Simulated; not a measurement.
# CdMgP2O6, PBE: a self-consistent calculation at fixed positions

Program: an electronic-structure code (development build), plane waves with its own PAW datasets. The cell is a known structure type with other elements put in, then strained and with its atoms displaced. It was generated, and needn't be a real material.

## Input

Lengths are in Å, energies in eV and positions fractional. Keys for the starting density, mixing and convergence are left out.

```yaml
crystal:
  lattice:
    - [2.407093, 4.488371, 0.123777]
    - [-2.389564, 4.478251, 0.062298]
    - [0.061256, -2.871623, 5.451324]
  atoms:
    - { symbol: Cd, position: [0.995379, 0.967304, 0.948213] }
    - { symbol: Mg, position: [0.415178, 0.557928, 0.512402] }
    - { symbol: P, position: [0.183292, 0.247447, 0.650692] }
    - { symbol: P, position: [0.709003, 0.756593, 0.300287] }
    - { symbol: O, position: [0.751763, 0.750959, 0.833405] }
    - { symbol: O, position: [0.338116, 0.711581, 0.81854] }
    - { symbol: O, position: [0.731348, 0.329482, 0.815106] }
    - { symbol: O, position: [0.210458, 0.255453, 0.124638] }
    - { symbol: O, position: [0.665852, 0.229644, 0.160449] }
    - { symbol: O, position: [0.253418, 0.670643, 0.175999] }
kpoints:
  mp_grid: { grid: [4, 5, 3], shift: [0.0, 0.0, 0.0] }
magnetization:
  spin_polarized: false
scf:
  occupations: { method: fermi_dirac }
  lower_state_search: "off"
hamiltonian:
  pseudopotentials: { kind: paw }
  xc: pbe
basis:
  ecutwfc: 420
```

## Result

- Free energy: -15070.7718 eV per cell, -1507.0772 eV per atom (its zero depends on the PAW datasets)
- Energy extrapolated to zero smearing: -15070.6625 eV per cell
- Valence electrons: 76
- k-points at the start of the run: 31
- Spin: not polarised

Electrons near each atom are the smooth valence density's integral over a sphere (radii in Å: Cd 1.40, Mg 1.40, P 1.39, O 0.95). The spheres may overlap, only waves up to 11 Å⁻¹ are summed, and the values aren't ionic charges.

| Atom | Electrons |
|---|---|
| Cd 1 | 20.48 |
| Mg 2 | 9.54 |
| P 3 | 3.73 |
| P 4 | 3.69 |
| O 5 | 5.52 |
| O 6 | 5.73 |
| O 7 | 5.54 |
| O 8 | 5.41 |
| O 9 | 5.41 |
| O 10 | 5.47 |

Long-wave Fourier components of the smooth valence density, as its integral over the cell times exp(-iG·r), in electrons:

| h k l | d, Å | Re | Im |
|---|---|---|---|
| 0 0 1 | 5.508 | 21.2 | 7.10 |
| 1 1 -1 | 4.279 | 4.96 | -2.88 |
| 1 0 0 | 4.143 | 4.69 | -3.29 |
| 0 1 0 | 4.089 | 2.56 | 5.94 |
| 1 1 0 | 4.010 | 26.0 | 4.24 |
| 0 1 -1 | 3.763 | 24.4 | -3.16 |
| 1 0 -1 | 3.706 | 23.7 | 0.13 |
| 1 0 1 | 3.021 | 11.5 | 7.06 |
| 1 1 -2 | 2.976 | 8.40 | -3.85 |
| 0 1 1 | 2.950 | 10.9 | 1.47 |
| 0 0 2 | 2.754 | 3.43 | 4.65 |
| 1 1 1 | 2.715 | 12.2 | 7.38 |
| 0 1 -2 | 2.605 | 17.2 | -6.02 |
| 1 0 -2 | 2.554 | 16.1 | -11.6 |

This state isn't known to be the ground state.
